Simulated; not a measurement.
# ClLuO4Tl2, PBE: a self-consistent calculation at fixed positions

Program: an electronic-structure code (development build), plane waves with its own PAW datasets. The cell is a known structure type with other elements put in, at an estimated volume. It was generated, and needn't be a real material.

## Input

Lengths are in Å, energies in eV and positions fractional. Keys for the starting density, mixing and convergence are left out.

```yaml
crystal:
  lattice:
    - [3.815437, 0.0, 0.0]
    - [0.0, 3.815437, 0.0]
    - [0.0, 0.0, 8.838017]
  atoms:
    - { symbol: Cl, position: [0.0, 0.0, 0.5] }
    - { symbol: Lu, position: [0.0, 0.0, 0.0] }
    - { symbol: O, position: [0.5, 0.0, 0.848] }
    - { symbol: O, position: [0.0, 0.5, 0.848] }
    - { symbol: O, position: [0.5, 0.0, 0.152] }
    - { symbol: O, position: [0.0, 0.5, 0.152] }
    - { symbol: Tl, position: [0.5, 0.5, 0.7193] }
    - { symbol: Tl, position: [0.5, 0.5, 0.2807] }
kpoints:
  mp_grid: { grid: [5, 5, 2], shift: [0.0, 0.0, 0.0] }
magnetization:
  spin_polarized: false
scf:
  occupations: { method: fermi_dirac, width: 0.0146 }
  lower_state_search: "off"
hamiltonian:
  pseudopotentials: { kind: paw }
  xc: pbe
basis:
  ecutwfc: 420
```

## Result

- Free energy: -40970.3634 eV per cell, -5121.2954 eV per atom (its zero depends on the PAW datasets)
- Energy extrapolated to zero smearing: -40970.3626 eV per cell
- Valence electrons: 82
- k-points at the start of the run: 12
- Spin: not polarised

Electrons near each atom are the smooth valence density's integral over a sphere (radii in Å: Cl 1.28, Lu 1.40, O 0.95, Tl 1.40). The spheres may overlap, only waves up to 11 Å⁻¹ are summed, and the values aren't ionic charges.

| Atom | Electrons |
|---|---|
| Cl 1 | 6.10 |
| Lu 2 | 22.97 |
| O 3 | 5.63 |
| O 4 | 5.63 |
| O 5 | 5.63 |
| O 6 | 5.63 |
| Tl 7 | 11.25 |
| Tl 8 | 11.25 |

Long-wave Fourier components of the smooth valence density, as its integral over the cell times exp(-iG·r), in electrons:

| h k l | d, Å | Re | Im |
|---|---|---|---|
| 0 0 1 | 8.838 | 26.1 | 0.00 |
| 0 0 2 | 4.419 | 1.09 | 0.00 |
| 0 1 0 | 3.815 | 7.11 | 0.00 |
| 1 0 0 | 3.815 | 7.11 | 0.00 |
| 0 1 1 | 3.503 | 17.5 | 0.00 |
| 0 1 -1 | 3.503 | 17.5 | 0.00 |
| 1 0 1 | 3.503 | 17.5 | 0.00 |
| 1 0 -1 | 3.503 | 17.5 | 0.00 |
| 0 0 3 | 2.946 | 3.87 | 0.00 |
| 0 1 2 | 2.888 | 32.4 | 0.00 |
| 0 1 -2 | 2.888 | 32.4 | 0.00 |
| 1 0 2 | 2.888 | 32.4 | 0.00 |
| 1 0 -2 | 2.888 | 32.4 | 0.00 |
| 1 1 0 | 2.698 | 14.6 | 0.00 |

This state isn't known to be the ground state.
